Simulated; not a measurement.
# LaPd2, HSE06: a self-consistent calculation at fixed positions

Program: an electronic-structure code (development build), plane waves with its own PAW datasets. The cell is a known structure type with other elements put in, at an estimated volume. It was generated, and needn't be a real material.

## Input

Lengths are in Å, energies in eV and positions fractional. Keys for the starting density, mixing and convergence are left out.

```yaml
crystal:
  lattice:
    - [0.0, 4.128484, 0.0]
    - [4.128484, 0.0, 0.0]
    - [2.064242, 2.064242, -4.967271]
  atoms:
    - { symbol: La, position: [0.0, 0.0, 0.0] }
    - { symbol: Pd, position: [0.75, 0.25, 0.5], spin: 1.0 }
    - { symbol: Pd, position: [0.25, 0.75, 0.5], spin: 1.0 }
kpoints:
  mp_grid: { grid: [3, 3, 2], shift: [0, 0, 0] }
magnetization:
  spin_polarized: true
scf:
  occupations: { method: fermi_dirac }
hamiltonian:
  pseudopotentials: { kind: paw }
  xc: hse06
basis:
  ecutwfc: 420
```

## Result

The hybrid ran on the mesh above. Its free energy and density were then corrected to a 5×5×4 mesh, by adding the change that a PBE run showed between the two meshes.

- Free energy: -20206.5881 eV per cell, -6735.5294 eV per atom (its zero depends on the PAW datasets)
- Valence electrons: 47
- k-points at the start of the run: 8
- Spin: collinear
- Total spin moment of the cell: about -0.4 μB

Electrons near each atom are the smooth valence density's integral over a sphere (radii in Å: La 1.40, Pd 1.40). The spheres may overlap, only waves up to 11 Å⁻¹ are summed, and the values aren't ionic charges. The spin moments are the program's own, from other spheres that don't overlap.

| Atom | Electrons | Spin moment, μB |
|---|---|---|
| La 1 | 8.02 | -0.12 |
| Pd 2 | 17.18 | 0.00 |
| Pd 3 | 17.18 | 0.00 |

Long-wave Fourier components of the smooth valence density, as its integral over the cell times exp(-iG·r), in electrons:

| h k l | d, Å | Re | Im |
|---|---|---|---|
| 0 0 1 | 4.967 | -23.6 | 0.00 |
| 0 1 0 | 3.812 | 5.48 | 0.00 |
| 0 1 1 | 3.812 | 5.48 | 0.00 |
| 1 0 0 | 3.812 | 5.48 | 0.00 |
| 1 0 1 | 3.812 | 5.48 | 0.00 |
| 1 1 1 | 2.919 | -18.9 | 0.00 |
| 1 -1 0 | 2.919 | -18.9 | 0.00 |
| 0 1 2 | 2.583 | 2.95 | 0.00 |
| 0 1 -1 | 2.583 | 2.95 | 0.00 |
| 1 0 2 | 2.583 | 2.95 | 0.00 |
| 1 0 -1 | 2.583 | 2.95 | 0.00 |
| 1 1 0 | 2.517 | 22.7 | 0.00 |
| 1 1 2 | 2.517 | 22.7 | 0.00 |
| 1 -1 1 | 2.517 | 22.7 | 0.00 |

This state isn't known to be the ground state.
